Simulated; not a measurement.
# Tl2MnSnSb4, a composed functional: a self-consistent calculation at fixed positions

Program: an electronic-structure code (development build), plane waves with its own PAW datasets. The cell is a known structure type with other elements put in, at an estimated volume. It was generated, and needn't be a real material.

## Input

Lengths are in Å, energies in eV and positions fractional. Keys for the starting density, mixing and convergence are left out.

```yaml
crystal:
  lattice:
    - [-4.152097, 4.152097, 3.492453]
    - [4.152097, -4.152097, 3.492453]
    - [4.152097, 4.152097, -3.492453]
  atoms:
    - { symbol: Tl, position: [0.5, 0.0, 0.5] }
    - { symbol: Tl, position: [0.0, 0.5, 0.5] }
    - { symbol: Mn, position: [0.5, 0.5, 0.0] }
    - { symbol: Sn, position: [0.0, 0.0, 0.0] }
    - { symbol: Sb, position: [0.4262, 0.4262, 0.3588] }
    - { symbol: Sb, position: [0.5738, 0.9326, 0.0] }
    - { symbol: Sb, position: [0.0674, 0.0674, 0.6412] }
    - { symbol: Sb, position: [0.9326, 0.5738, 0.0] }
kpoints:
  mp_grid: { grid: [2, 2, 2], shift: [0, 0, 0] }
magnetization:
  spin_polarized: false
scf:
  occupations: { method: fermi_dirac }
hamiltonian:
  pseudopotentials: { kind: paw }
  xc:
    exchange: pbe
    correlation: pbe
    exx: { coeff: 0.488, omega: 0.161 }
basis:
  ecutwfc: 420
```

## Result

The hybrid ran on the mesh above. Its free energy and density were then corrected to a 4×4×3 mesh, by adding the change that a PBE run showed between the two meshes.

- Free energy: -58796.9852 eV per cell, -7349.6231 eV per atom (its zero depends on the PAW datasets)
- Valence electrons: 115
- k-points at the start of the run: 4
- Spin: not polarised

Electrons near each atom are the smooth valence density's integral over a sphere (radii in Å: Tl 1.40, Mn 1.40, Sn 1.40, Sb 1.40). The spheres may overlap, only waves up to 11 Å⁻¹ are summed, and the values aren't ionic charges.

| Atom | Electrons |
|---|---|
| Tl 1 | 11.15 |
| Tl 2 | 11.15 |
| Mn 3 | 14.02 |
| Sn 4 | 12.37 |
| Sb 5 | 13.05 |
| Sb 6 | 13.05 |
| Sb 7 | 13.05 |
| Sb 8 | 13.05 |

Long-wave Fourier components of the smooth valence density, as its integral over the cell times exp(-iG·r), in electrons:

| h k l | d, Å | Re | Im |
|---|---|---|---|
| 0 0 1 | 5.872 | 13.2 | 0.00 |
| 1 -1 0 | 5.872 | 13.2 | 0.00 |
| 0 1 0 | 5.345 | -1.25 | 0.00 |
| 0 1 -1 | 5.345 | -1.24 | 0.00 |
| 1 0 0 | 5.345 | -1.25 | 0.00 |
| 1 0 -1 | 5.345 | -1.24 | 0.00 |
| 1 -1 1 | 4.152 | 12.4 | 0.00 |
| 1 -1 -1 | 4.152 | 12.4 | 0.00 |
| 1 1 -1 | 3.493 | -3.38 | 0.00 |
| 0 1 1 | 3.279 | -2.29 | 26.6 |
| 0 1 -2 | 3.279 | -2.29 | 26.6 |
| 1 0 1 | 3.279 | -2.29 | 26.6 |
| 1 0 -2 | 3.279 | -2.29 | 26.6 |
| 1 -2 0 | 3.279 | -2.29 | 26.6 |

This state isn't known to be the ground state.
